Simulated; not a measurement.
# La2O2F2, Hartree-Fock: a self-consistent calculation at fixed positions

Program: an electronic-structure code (development build), plane waves with its own PAW datasets. The cell is strained, with displaced atoms. It was generated, and needn't be a real material.

## Input

Lengths are in Å, energies in eV and positions fractional. Keys for the starting density, mixing and convergence are left out.

```yaml
crystal:
  lattice:
    - [4.179244, -0.028483, 0.013585]
    - [-0.028483, 4.159526, 0.004565]
    - [0.019433, 0.00653, 5.995642]
  atoms:
    - { symbol: La, position: [0.02831, 0.474072, 0.760257] }
    - { symbol: La, position: [0.505377, 0.994941, 0.176874] }
    - { symbol: O, position: [0.99665, 0.011281, 0.465694] }
    - { symbol: O, position: [0.551478, 0.555138, 0.522463] }
    - { symbol: F, position: [0.015186, 0.943926, 0.024472] }
    - { symbol: F, position: [0.512402, 0.481405, 0.002865] }
kpoints:
  mp_grid: { grid: [3, 3, 2], shift: [0, 0, 0] }
magnetization:
  spin_polarized: false
scf:
  occupations: { method: methfessel_paxton, width: 0.0137 }
hamiltonian:
  pseudopotentials: { kind: paw }
  xc: hf
basis:
  ecutwfc: 420
```

## Result

The hybrid ran on the mesh above. Its free energy and density were then corrected to a 4×4×3 mesh, by adding the change that a PBE run showed between the two meshes.

- Free energy: -15085.4174 eV per cell, -2514.2362 eV per atom (its zero depends on the PAW datasets)
- Valence electrons: 48
- k-points at the start of the run: 10
- Spin: not polarised

Electrons near each atom are the smooth valence density's integral over a sphere (radii in Å: La 1.40, O 0.95, F 0.96). The spheres may overlap, only waves up to 11 Å⁻¹ are summed, and the values aren't ionic charges.

| Atom | Electrons |
|---|---|
| La 1 | 7.91 |
| La 2 | 7.98 |
| O 3 | 5.67 |
| O 4 | 5.68 |
| F 5 | 6.93 |
| F 6 | 6.93 |

Long-wave Fourier components of the smooth valence density, as its integral over the cell times exp(-iG·r), in electrons:

| h k l | d, Å | Re | Im |
|---|---|---|---|
| 0 0 1 | 5.995 | 5.22 | -0.80 |
| 1 0 0 | 4.179 | 0.18 | 0.90 |
| 0 1 0 | 4.159 | 0.05 | 2.15 |
| 1 0 1 | 3.439 | -1.38 | 4.68 |
| 0 1 1 | 3.421 | 2.05 | -11.6 |
| 1 0 -1 | 3.418 | -2.77 | -8.18 |
| 0 1 -1 | 3.414 | 0.31 | 11.6 |
| 0 0 2 | 2.998 | 13.5 | -3.86 |
| 1 -1 0 | 2.968 | 12.3 | -1.39 |
| 1 1 0 | 2.928 | 11.6 | -1.43 |
| 1 -1 1 | 2.663 | -1.45 | -4.80 |
| 1 -1 -1 | 2.657 | 0.98 | -2.32 |
| 1 1 1 | 2.637 | 1.58 | 2.75 |
| 1 1 -1 | 2.625 | 0.61 | 5.91 |

This state isn't known to be the ground state.
